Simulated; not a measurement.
# Cd4As6I2, a composed functional: a self-consistent calculation at fixed positions

Program: an electronic-structure code (development build), plane waves with its own PAW datasets. The cell matches entry 9011252 of the Crystallography Open Database, at 1.035 times its volume per atom.

## Input

Lengths are in Å, energies in eV and positions fractional. Keys for the starting density, mixing and convergence are left out.

```yaml
crystal:
  lattice:
    - [4.266892, 4.852603, 0.0]
    - [4.266892, -4.852603, 0.0]
    - [1.486634, 0.0, -7.905606]
  atoms:
    - { symbol: Cd, position: [0.3895, 0.1007, 0.71] }
    - { symbol: Cd, position: [0.8993, 0.6105, 0.79] }
    - { symbol: Cd, position: [0.6105, 0.8993, 0.29] }
    - { symbol: Cd, position: [0.1007, 0.3895, 0.21] }
    - { symbol: As, position: [0.1715, 0.0771, 0.0307] }
    - { symbol: As, position: [0.9229, 0.8285, 0.4693] }
    - { symbol: As, position: [0.8285, 0.9229, 0.9693] }
    - { symbol: As, position: [0.0771, 0.1715, 0.5307] }
    - { symbol: As, position: [0.7905, 0.2095, 0.75] }
    - { symbol: As, position: [0.2095, 0.7905, 0.25] }
    - { symbol: I, position: [0.3736, 0.6264, 0.75] }
    - { symbol: I, position: [0.6264, 0.3736, 0.25] }
kpoints:
  mp_grid: { grid: [3, 3, 3], shift: [0.5, 0.5, 0.5] }
magnetization:
  spin_polarized: false
scf:
  occupations: { method: fermi_dirac }
  lower_state_search: "off"
hamiltonian:
  pseudopotentials: { kind: paw }
  xc: { exchange: r2scan, correlation: pbesol }
basis:
  ecutwfc: 500
```

## Result

- Free energy: -77408.6734 eV per cell, -6450.7228 eV per atom (its zero depends on the PAW datasets)
- Energy extrapolated to zero smearing: -77408.6734 eV per cell
- Valence electrons: 204
- k-points at the start of the run: 10
- Spin: not polarised

Electrons near each atom are the smooth valence density's integral over a sphere (radii in Å: Cd 1.40, As 1.40, I 1.40). The spheres may overlap, only waves up to 11 Å⁻¹ are summed, and the values aren't ionic charges.

| Atom | Electrons |
|---|---|
| Cd 1 | 18.66 |
| Cd 2 | 18.66 |
| Cd 3 | 18.66 |
| Cd 4 | 18.66 |
| As 5 | 14.12 |
| As 6 | 14.12 |
| As 7 | 14.12 |
| As 8 | 14.12 |
| As 9 | 14.12 |
| As 10 | 14.12 |
| I 11 | 15.12 |
| I 12 | 15.12 |

Long-wave Fourier components of the smooth valence density, as its integral over the cell times exp(-iG·r), in electrons:

| h k l | d, Å | Re | Im |
|---|---|---|---|
| 0 1 0 | 6.346 | 23.9 | 0.00 |
| 1 0 0 | 6.346 | 23.9 | 0.00 |
| 0 1 1 | 5.325 | 2.28 | 0.00 |
| 1 0 1 | 5.325 | -2.28 | 0.00 |
| 1 -1 0 | 4.853 | 3.12 | 0.00 |
| 0 1 -1 | 4.642 | -8.22 | 0.00 |
| 1 0 -1 | 4.642 | 8.22 | 0.00 |
| 1 1 0 | 4.193 | -13.9 | 0.00 |
| 1 -1 1 | 4.136 | 17.9 | 0.00 |
| 1 -1 -1 | 4.136 | -17.9 | 0.00 |
| 0 0 2 | 3.953 | -59.4 | 0.00 |
| 0 1 2 | 3.588 | 8.70 | 0.00 |
| 1 0 2 | 3.588 | 8.70 | 0.00 |
| 1 1 2 | 3.185 | -10.2 | 0.00 |

This state isn't known to be the ground state.
